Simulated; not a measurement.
# F6Cl2, PBE0: a self-consistent calculation at fixed positions

Program: an electronic-structure code (development build), plane waves with its own PAW datasets. The cell is a known structure type with other elements put in, at an estimated volume. It was generated, and needn't be a real material.

## Input

Lengths are in Å, energies in eV and positions fractional. Keys for the starting density, mixing and convergence are left out.

```yaml
crystal:
  lattice:
    - [2.594069, 3.56532, 0.0]
    - [2.594069, -3.56532, 0.0]
    - [0.0, 0.0, -6.465895]
  atoms:
    - { symbol: F, position: [0.1177, 0.8823, 0.032] }
    - { symbol: F, position: [0.8823, 0.1177, 0.532] }
    - { symbol: F, position: [0.5642, 0.4358, 0.7832] }
    - { symbol: F, position: [0.4358, 0.5642, 0.2832] }
    - { symbol: F, position: [0.2412, 0.7588, 0.6948] }
    - { symbol: F, position: [0.7588, 0.2412, 0.1948] }
    - { symbol: Cl, position: [0.3415, 0.6585, 0.928] }
    - { symbol: Cl, position: [0.6585, 0.3415, 0.428] }
kpoints:
  mp_grid: { grid: [3, 3, 2], shift: [0, 0, 0] }
magnetization:
  spin_polarized: false
scf:
  occupations: { method: fermi_dirac, width: 0.0114 }
hamiltonian:
  pseudopotentials: { kind: paw }
  xc: pbe0
basis:
  ecutwfc: 420
```

## Result

The hybrid ran on the mesh above. Its free energy and density were then corrected to a 4×4×3 mesh, by adding the change that a PBE run showed between the two meshes.

- Free energy: -6996.7307 eV per cell, -874.5913 eV per atom (its zero depends on the PAW datasets)
- Valence electrons: 56
- k-points at the start of the run: 8
- Spin: not polarised

Electrons near each atom are the smooth valence density's integral over a sphere (radii in Å: F 0.96, Cl 1.28). The spheres may overlap, only waves up to 11 Å⁻¹ are summed, and the values aren't ionic charges.

| Atom | Electrons |
|---|---|
| F 1 | 6.69 |
| F 2 | 6.69 |
| F 3 | 6.68 |
| F 4 | 6.68 |
| F 5 | 6.68 |
| F 6 | 6.68 |
| Cl 7 | 6.64 |
| Cl 8 | 6.64 |

Long-wave Fourier components of the smooth valence density, as the integral over the cell of the density times exp(-iG·r), in electrons:

| h k l | d, Å | Re | Im |
|---|---|---|---|
| 0 1 0 | 4.195 | -6.43 | 0.00 |
| 1 0 0 | 4.195 | -6.43 | 0.00 |
| 1 -1 0 | 3.565 | -5.35 | 0.00 |
| 0 1 1 | 3.519 | -7.47 | 8.52 |
| 0 1 -1 | 3.519 | 7.47 | 8.52 |
| 1 0 1 | 3.519 | 7.47 | -8.52 |
| 1 0 -1 | 3.519 | -7.47 | -8.52 |
| 0 0 2 | 3.233 | -4.14 | -1.44 |
| 1 -1 1 | 3.122 | 4.14 | -6.52 |
| 1 -1 -1 | 3.122 | -4.14 | -6.52 |
| 1 1 0 | 2.594 | 34.0 | 0.00 |
| 0 1 2 | 2.561 | 12.8 | -8.90 |
| 0 1 -2 | 2.561 | 12.8 | 8.90 |
| 1 0 2 | 2.561 | 12.8 | -8.90 |

This state isn't known to be the ground state.
